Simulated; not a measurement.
# Sb2Au2Na4, r2SCAN with spin-orbit coupling: a self-consistent calculation at fixed positions

Program: an electronic-structure code (development build), plane waves with its own PAW datasets. The cell is strained, with displaced atoms. It was generated, and needn't be a real material.

## Input

Lengths are in Å, energies in eV and positions fractional. Keys for the starting density, mixing and convergence are left out.

```yaml
crystal:
  lattice:
    - [4.738741, 3.776035, 0.099741]
    - [4.786785, -3.834987, 0.012107]
    - [-0.070407, -0.06769, -5.90886]
  atoms:
    - { symbol: Sb, position: [0.202426, 0.831298, 0.740047] }
    - { symbol: Sb, position: [0.806464, 0.179405, 0.205189] }
    - { symbol: Au, position: [0.496157, 0.482501, 0.024234] }
    - { symbol: Au, position: [0.450608, 0.470034, 0.543097] }
    - { symbol: Na, position: [0.682215, 0.968874, 0.720718] }
    - { symbol: Na, position: [0.347573, 0.010912, 0.279262] }
    - { symbol: Na, position: [0.002138, 0.595928, 0.255254] }
    - { symbol: Na, position: [0.055108, 0.352581, 0.751322] }
kpoints:
  mp_grid: { grid: [3, 3, 3], shift: [0.5, 0.0, 0.5] }
magnetization:
  noncollinear: true
  spin_orbit: true
scf:
  occupations: { method: fermi_dirac, width: 0.0168 }
hamiltonian:
  pseudopotentials: { kind: paw_fr }
  xc: r2scan
basis:
  ecutwfc: 500
```

## Result

- Free energy: -45211.2967 eV per cell, -5651.4121 eV per atom (its zero depends on the PAW datasets)
- Energy extrapolated to zero smearing: -45211.2967 eV per cell
- Valence electrons: 104
- k-points at the start of the run: 14
- Spin: spinor wavefunctions, with every site's spin moment under 0.01 μB

Electrons near each atom are the smooth valence density's integral over a sphere (radii in Å: Sb 1.40, Au 1.40, Na 1.40). The spheres may overlap, only waves up to 11 Å⁻¹ are summed, and the values aren't ionic charges.

| Atom | Electrons |
|---|---|
| Sb 1 | 13.15 |
| Sb 2 | 13.17 |
| Au 3 | 17.84 |
| Au 4 | 17.79 |
| Na 5 | 8.24 |
| Na 6 | 8.23 |
| Na 7 | 8.23 |
| Na 8 | 8.24 |

Long-wave Fourier components of the smooth valence density, as the integral over the cell of the density times exp(-iG·r), in electrons:

| h k l | d, Å | Re | Im |
|---|---|---|---|
| 0 1 0 | 5.982 | -16.7 | -6.24 |
| 1 0 0 | 5.907 | -16.6 | -7.84 |
| 0 0 1 | 5.906 | 0.04 | 2.41 |
| 1 1 0 | 4.761 | 30.6 | 8.66 |
| 1 0 -1 | 4.247 | -10.9 | 8.76 |
| 0 1 1 | 4.210 | -12.9 | -1.92 |
| 0 1 -1 | 4.196 | 8.73 | -3.47 |
| 1 0 1 | 4.110 | 12.5 | 6.18 |
| 1 -1 0 | 3.804 | -0.55 | 4.19 |
| 1 1 -1 | 3.751 | 7.40 | -5.93 |
| 1 1 1 | 3.664 | 4.14 | -2.79 |
| 1 -1 -1 | 3.233 | 9.75 | -7.11 |
| 1 -1 1 | 3.165 | -9.71 | 6.60 |
| 0 2 0 | 2.991 | 25.4 | 9.42 |

This state isn't known to be the ground state.
